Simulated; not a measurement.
# Li10, a composed functional: a self-consistent calculation at fixed positions

Program: an electronic-structure code (development build), plane waves with its own PAW datasets. The cell is a known structure type with other elements put in, at an estimated volume. It was generated, and needn't be a real material.

## Input

Lengths are in Å, energies in eV and positions fractional. Keys for the starting density, mixing and convergence are left out.

```yaml
crystal:
  lattice:
    - [7.552477, 0.0, 0.0]
    - [0.0, 5.719729, 0.0]
    - [0.0, 0.0, 5.06005]
  atoms:
    - { symbol: Li, position: [0.25, 0.25, 0.75] }
    - { symbol: Li, position: [0.25, 0.75, 0.25] }
    - { symbol: Li, position: [0.75, 0.25, 0.75] }
    - { symbol: Li, position: [0.75, 0.75, 0.25] }
    - { symbol: Li, position: [0.25, 0.25, 0.25] }
    - { symbol: Li, position: [0.25, 0.75, 0.75] }
    - { symbol: Li, position: [0.75, 0.25, 0.25] }
    - { symbol: Li, position: [0.75, 0.75, 0.75] }
    - { symbol: Li, position: [0.0, 0.0, 0.0] }
    - { symbol: Li, position: [0.5, 0.0, 0.5] }
kpoints:
  mp_grid: { grid: [3, 3, 4], shift: [0.5, 0.5, 0.5] }
magnetization:
  spin_polarized: false
scf:
  occupations: { method: fermi_dirac }
  lower_state_search: "off"
hamiltonian:
  pseudopotentials: { kind: paw }
  xc:
    exchange: { pbe: { weight: 1.0, kappa: 1.118, mu: 0.1495 } }
    correlation: pbesol
basis:
  ecutwfc: 420
```

## Result

- Free energy: -2035.0782 eV per cell, -203.5078 eV per atom (its zero depends on the PAW datasets)
- Energy extrapolated to zero smearing: -2034.9848 eV per cell
- Valence electrons: 30
- k-points at the start of the run: 8
- Spin: not polarised

Electrons near each atom are the smooth valence density's integral over a sphere (radii in Å: Li 1.40). The spheres may overlap, only waves up to 11 Å⁻¹ are summed, and the values aren't ionic charges.

| Atom | Electrons |
|---|---|
| Li 1 | 2.52 |
| Li 2 | 2.52 |
| Li 3 | 2.52 |
| Li 4 | 2.52 |
| Li 5 | 2.52 |
| Li 6 | 2.52 |
| Li 7 | 2.52 |
| Li 8 | 2.52 |
| Li 9 | 2.61 |
| Li 10 | 2.61 |

Long-wave Fourier components of the smooth valence density, as its integral over the cell times exp(-iG·r), in electrons:

| h k l | d, Å | Re | Im |
|---|---|---|---|
| 0 1 0 | 5.720 | 5.08 | 0.00 |
| 1 0 1 | 4.204 | 4.36 | 0.00 |
| 1 0 -1 | 4.204 | 4.36 | 0.00 |
| 2 0 0 | 3.776 | -12.2 | 0.00 |
| 1 1 1 | 3.387 | 3.74 | 0.00 |
| 1 1 -1 | 3.387 | 3.74 | 0.00 |
| 1 -1 1 | 3.387 | 3.74 | 0.00 |
| 1 -1 -1 | 3.387 | 3.74 | 0.00 |
| 2 1 0 | 3.151 | 3.25 | 0.00 |
| 2 -1 0 | 3.151 | 3.25 | 0.00 |
| 0 2 0 | 2.860 | -10.0 | 0.00 |
| 0 0 2 | 2.530 | -9.66 | 0.00 |
| 1 2 1 | 2.365 | 3.20 | 0.00 |
| 1 2 -1 | 2.365 | 3.20 | 0.00 |

This state isn't known to be the ground state.
